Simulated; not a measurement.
# Cr4As4, a composed functional: a self-consistent calculation at fixed positions

Program: an electronic-structure code (development build), plane waves with its own PAW datasets. The cell is strained, with displaced atoms. It was generated, and needn't be a real material.

## Input

Lengths are in Å, energies in eV and positions fractional. Keys for the starting density, mixing and convergence are left out.

```yaml
crystal:
  lattice:
    - [6.228127, -0.024847, 0.024103]
    - [-0.022926, 5.838637, 0.036508]
    - [0.013504, 0.022168, 3.475534]
  atoms:
    - { symbol: Cr, position: [0.205562, 0.017917, 0.25294] }
    - { symbol: Cr, position: [0.809858, 0.985304, 0.720475] }
    - { symbol: Cr, position: [0.697488, 0.500569, 0.796386] }
    - { symbol: Cr, position: [0.330243, 0.503271, 0.258655] }
    - { symbol: As, position: [0.600746, 0.213571, 0.271594] }
    - { symbol: As, position: [0.414347, 0.793771, 0.733865] }
    - { symbol: As, position: [0.100343, 0.30306, 0.745628] }
    - { symbol: As, position: [0.922085, 0.681055, 0.260599] }
kpoints:
  mp_grid: { grid: [2, 2, 4], shift: [0, 0, 0] }
magnetization:
  spin_polarized: false
scf:
  occupations: { method: fermi_dirac }
hamiltonian:
  pseudopotentials: { kind: paw }
  xc:
    exchange: hjs_pbesol
    correlation: pbesol
    exx: { coeff: 0.263, omega: 0.207 }
basis:
  ecutwfc: 420
```

## Result

The hybrid ran on the mesh above. Its free energy and density were then corrected to a 3×3×5 mesh, by adding the change that a PBEsol run showed between the two meshes.

- Free energy: -32731.0431 eV per cell, -4091.3804 eV per atom (its zero depends on the PAW datasets)
- Valence electrons: 116
- k-points at the start of the run: 12
- Spin: not polarised

Electrons near each atom are the smooth valence density's integral over a sphere (radii in Å: Cr 1.40, As 1.40). The spheres may overlap, only waves up to 11 Å⁻¹ are summed, and the values aren't ionic charges.

| Atom | Electrons |
|---|---|
| Cr 1 | 13.41 |
| Cr 2 | 13.36 |
| Cr 3 | 13.60 |
| Cr 4 | 13.57 |
| As 5 | 14.34 |
| As 6 | 14.30 |
| As 7 | 14.24 |
| As 8 | 14.24 |

Long-wave Fourier components of the smooth valence density, as the integral over the cell of the density times exp(-iG·r), in electrons:

| h k l | d, Å | Re | Im |
|---|---|---|---|
| 1 0 0 | 6.228 | -1.72 | -0.04 |
| 0 1 0 | 5.838 | -3.42 | -0.60 |
| 1 -1 0 | 4.276 | 4.66 | -1.11 |
| 1 1 0 | 4.242 | 2.69 | -1.38 |
| 0 0 1 | 3.475 | -3.33 | -0.54 |
| 2 0 0 | 3.114 | -11.0 | 1.69 |
| 1 0 1 | 3.045 | -12.9 | 2.27 |
| 1 0 -1 | 3.025 | 12.5 | 0.01 |
| 0 1 1 | 3.003 | -6.88 | 1.48 |
| 0 1 -1 | 2.970 | -1.84 | -1.73 |
| 0 2 0 | 2.919 | 4.81 | -1.44 |
| 2 -1 0 | 2.757 | 30.1 | -4.57 |
| 2 1 0 | 2.739 | -36.8 | 2.86 |
| 1 1 1 | 2.708 | 27.1 | -6.91 |

This state isn't known to be the ground state. Spin polarisation was switched off, and a magnetic state may lie much lower.
